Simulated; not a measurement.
# YbS2NaO8, r2SCAN: a self-consistent calculation at fixed positions

Program: an electronic-structure code (development build), plane waves with its own PAW datasets. The cell is a known structure type with other elements put in, at an estimated volume. It was generated, and needn't be a real material.

## Input

Lengths are in Å, energies in eV and positions fractional. Keys for the starting density, mixing and convergence are left out.

```yaml
crystal:
  lattice:
    - [4.146915, 2.66809, 0.0]
    - [4.146915, -2.66809, 0.0]
    - [0.24078, 0.0, -7.374683]
  atoms:
    - { symbol: Yb, position: [0.0, 0.0, 0.0] }
    - { symbol: S, position: [0.3619, 0.3619, 0.7784] }
    - { symbol: S, position: [0.6381, 0.6381, 0.2216] }
    - { symbol: Na, position: [0.0, 0.0, 0.5] }
    - { symbol: O, position: [0.2401, 0.2401, 0.9378] }
    - { symbol: O, position: [0.7599, 0.7599, 0.0622] }
    - { symbol: O, position: [0.2886, 0.2886, 0.5979] }
    - { symbol: O, position: [0.7114, 0.7114, 0.4021] }
    - { symbol: O, position: [0.7028, 0.236, 0.7974] }
    - { symbol: O, position: [0.764, 0.2972, 0.2026] }
    - { symbol: O, position: [0.2972, 0.764, 0.2026] }
    - { symbol: O, position: [0.236, 0.7028, 0.7974] }
kpoints:
  mp_grid: { grid: [4, 4, 3], shift: [0.0, 0.0, 0.0] }
magnetization:
  spin_polarized: false
scf:
  occupations: { method: fermi_dirac }
  lower_state_search: standard
hamiltonian:
  pseudopotentials: { kind: paw }
  xc: r2scan
basis:
  ecutwfc: 500
```

## Result

- Free energy: -21657.2640 eV per cell, -1804.7720 eV per atom (its zero depends on the PAW datasets)
- Energy extrapolated to zero smearing: -21657.1295 eV per cell
- Valence electrons: 93
- k-points at the start of the run: 17
- Spin: not polarised

Electrons near each atom are the smooth valence density's integral over a sphere (radii in Å: Yb 1.40, S 1.32, Na 1.40, O 0.95). The spheres may overlap, only waves up to 11 Å⁻¹ are summed, and the values aren't ionic charges.

| Atom | Electrons |
|---|---|
| Yb 1 | 22.67 |
| S 2 | 9.29 |
| S 3 | 9.29 |
| Na 4 | 8.16 |
| O 5 | 5.98 |
| O 6 | 5.98 |
| O 7 | 5.90 |
| O 8 | 5.90 |
| O 9 | 5.95 |
| O 10 | 5.95 |
| O 11 | 5.95 |
| O 12 | 5.95 |

Long-wave Fourier components of the smooth valence density, as the integral over the cell of the density times exp(-iG·r), in electrons:

| h k l | d, Å | Re | Im |
|---|---|---|---|
| 0 0 1 | 7.375 | 23.4 | 0.00 |
| 0 1 0 | 4.487 | 18.3 | 0.00 |
| 1 0 0 | 4.487 | 18.3 | 0.00 |
| 1 1 0 | 4.145 | 25.0 | 0.00 |
| 0 1 1 | 3.864 | 27.2 | 0.00 |
| 1 0 1 | 3.864 | 27.2 | 0.00 |
| 1 0 -1 | 3.804 | -2.07 | 0.00 |
| 0 1 -1 | 3.804 | -2.07 | 0.00 |
| 0 0 2 | 3.687 | 13.6 | 0.00 |
| 1 1 1 | 3.665 | -0.72 | 0.00 |
| 1 1 -1 | 3.564 | 28.8 | 0.00 |
| 1 0 2 | 2.874 | 25.5 | 0.00 |
| 0 1 2 | 2.874 | 25.5 | 0.00 |
| 0 1 -2 | 2.824 | 26.4 | 0.00 |

This state isn't known to be the ground state.
